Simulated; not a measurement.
# Sr2F2Zn2P2, PBEsol: a self-consistent calculation at fixed positions

Program: an electronic-structure code (development build), plane waves with its own PAW datasets. The cell is strained, with displaced atoms. It was generated, and needn't be a real material.

## Input

Lengths are in Å, energies in eV and positions fractional. Keys for the starting density, mixing and convergence are left out.

```yaml
crystal:
  lattice:
    - [4.129319, 0.058105, -0.032566]
    - [0.058105, 4.041481, 0.024245]
    - [-0.072792, 0.054193, 8.835609]
  atoms:
    - { symbol: Sr, position: [0.242471, 0.242661, 0.351989] }
    - { symbol: Sr, position: [0.75128, 0.748559, 0.658711] }
    - { symbol: F, position: [0.250197, 0.758844, 0.500735] }
    - { symbol: F, position: [0.749198, 0.243075, 0.498031] }
    - { symbol: Zn, position: [0.250784, 0.754247, 0.997519] }
    - { symbol: Zn, position: [0.741517, 0.257818, 0.999252] }
    - { symbol: P, position: [0.748572, 0.744913, 0.162565] }
    - { symbol: P, position: [0.24222, 0.264618, 0.834355] }
kpoints:
  mp_grid: { grid: [4, 5, 2], shift: [0.5, 0.0, 0.5] }
magnetization:
  spin_polarized: false
scf:
  occupations: { method: fermi_dirac, width: 0.1395 }
  lower_state_search: "off"
hamiltonian:
  pseudopotentials: { kind: paw }
  xc: pbesol
basis:
  ecutwfc: 420
```

## Result

- Free energy: -16636.9137 eV per cell, -2079.6142 eV per atom (its zero depends on the PAW datasets)
- Energy extrapolated to zero smearing: -16636.9120 eV per cell
- Valence electrons: 68
- k-points at the start of the run: 20
- Spin: not polarised

Electrons near each atom are the smooth valence density's integral over a sphere (radii in Å: Sr 1.40, F 0.96, Zn 1.40, P 1.39). The spheres may overlap, only waves up to 11 Å⁻¹ are summed, and the values aren't ionic charges.

| Atom | Electrons |
|---|---|
| Sr 1 | 8.09 |
| Sr 2 | 8.04 |
| F 3 | 6.72 |
| F 4 | 6.72 |
| Zn 5 | 11.33 |
| Zn 6 | 11.33 |
| P 7 | 4.54 |
| P 8 | 4.57 |

Long-wave Fourier components of the smooth valence density, as its integral over the cell times exp(-iG·r), in electrons:

| h k l | d, Å | Re | Im |
|---|---|---|---|
| 0 0 1 | 8.834 | 3.63 | 0.56 |
| 0 0 2 | 4.417 | 24.8 | 0.76 |
| 1 0 0 | 4.128 | -0.13 | -0.01 |
| 0 1 0 | 4.040 | 0.25 | 0.01 |
| 1 0 -1 | 3.763 | 4.03 | 0.41 |
| 1 0 1 | 3.716 | -5.29 | 0.31 |
| 0 1 1 | 3.692 | -6.17 | -0.02 |
| 0 1 -1 | 3.657 | 3.93 | 0.77 |
| 1 0 -2 | 3.041 | -12.7 | -0.80 |
| 0 1 2 | 3.000 | 12.3 | -0.36 |
| 1 0 2 | 2.991 | 11.1 | -0.27 |
| 0 1 -2 | 2.963 | -11.2 | -0.67 |
| 0 0 3 | 2.945 | 11.1 | -0.62 |
| 1 1 0 | 2.929 | 15.1 | -0.70 |

This state isn't known to be the ground state.
